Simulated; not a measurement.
# Rh4Sb4, PBE with spin-orbit coupling: a self-consistent calculation at fixed positions

Program: an electronic-structure code (development build), plane waves with its own PAW datasets. The cell is strained, with displaced atoms. It was generated, and needn't be a real material.

## Input

Lengths are in Å, energies in eV and positions fractional. Keys for the starting density, mixing and convergence are left out.

```yaml
crystal:
  lattice:
    - [5.914743, -0.002644, 2.4e-05]
    - [-0.00171, 3.82649, -0.003055]
    - [2.6e-05, -0.005002, 6.243766]
  atoms:
    - { symbol: Rh, position: [0.001521, 0.312021, 0.149679], spin: 1, spin_axis: [0.0, -0.0008, 1.0] }
    - { symbol: Rh, position: [0.413467, 0.782984, 0.689006], spin: 1, spin_axis: [0.0, -0.0008, 1.0] }
    - { symbol: Rh, position: [0.492446, 0.304081, 0.320989], spin: 1, spin_axis: [0.0, -0.0008, 1.0] }
    - { symbol: Rh, position: [0.949505, 0.794536, 0.797541], spin: 1, spin_axis: [0.0, -0.0008, 1.0] }
    - { symbol: Sb, position: [0.193399, 0.243009, 0.586645] }
    - { symbol: Sb, position: [0.261335, 0.721013, 0.069365] }
    - { symbol: Sb, position: [0.72981, 0.272202, 0.880632] }
    - { symbol: Sb, position: [0.772258, 0.670842, 0.392553] }
kpoints:
  mp_grid: { grid: [3, 5, 3], shift: [0.5, 0.0, 0.5] }
magnetization:
  noncollinear: true
  spin_orbit: true
scf:
  occupations: { method: fermi_dirac }
hamiltonian:
  pseudopotentials: { kind: paw_fr }
  xc: pbe
basis:
  ecutwfc: 420
```

## Result

- Free energy: -51564.6055 eV per cell, -6445.5757 eV per atom (its zero depends on the PAW datasets)
- Energy extrapolated to zero smearing: -51564.5673 eV per cell
- Valence electrons: 128
- k-points at the start of the run: 45
- Spin: spinor wavefunctions, with every site's spin moment under 0.01 μB

Electrons near each atom are the smooth valence density's integral over a sphere (radii in Å: Rh 1.40, Sb 1.40). The spheres may overlap, only waves up to 11 Å⁻¹ are summed, and the values aren't ionic charges.

| Atom | Electrons |
|---|---|
| Rh 1 | 16.89 |
| Rh 2 | 16.69 |
| Rh 3 | 16.71 |
| Rh 4 | 16.87 |
| Sb 5 | 13.62 |
| Sb 6 | 13.58 |
| Sb 7 | 13.63 |
| Sb 8 | 13.53 |

Long-wave Fourier components of the smooth valence density, as its integral over the cell times exp(-iG·r), in electrons:

| h k l | d, Å | Re | Im |
|---|---|---|---|
| 0 0 1 | 6.244 | 1.22 | 4.59 |
| 1 0 0 | 5.915 | 5.10 | -3.34 |
| 1 0 1 | 4.294 | 17.3 | 5.58 |
| 1 0 -1 | 4.294 | 13.6 | -0.84 |
| 0 1 0 | 3.826 | -10.9 | -0.38 |
| 0 1 -1 | 3.265 | 18.7 | -14.6 |
| 0 1 1 | 3.260 | -19.1 | 15.8 |
| 1 -1 0 | 3.214 | -2.97 | -3.89 |
| 1 1 0 | 3.212 | 3.49 | -4.92 |
| 0 0 2 | 3.122 | -14.7 | -0.41 |
| 2 0 0 | 2.957 | 2.51 | 12.4 |
| 1 -1 1 | 2.859 | -27.1 | 2.90 |
| 1 1 -1 | 2.857 | 20.9 | -3.80 |
| 1 -1 -1 | 2.856 | -23.5 | 10.1 |

This state isn't known to be the ground state.
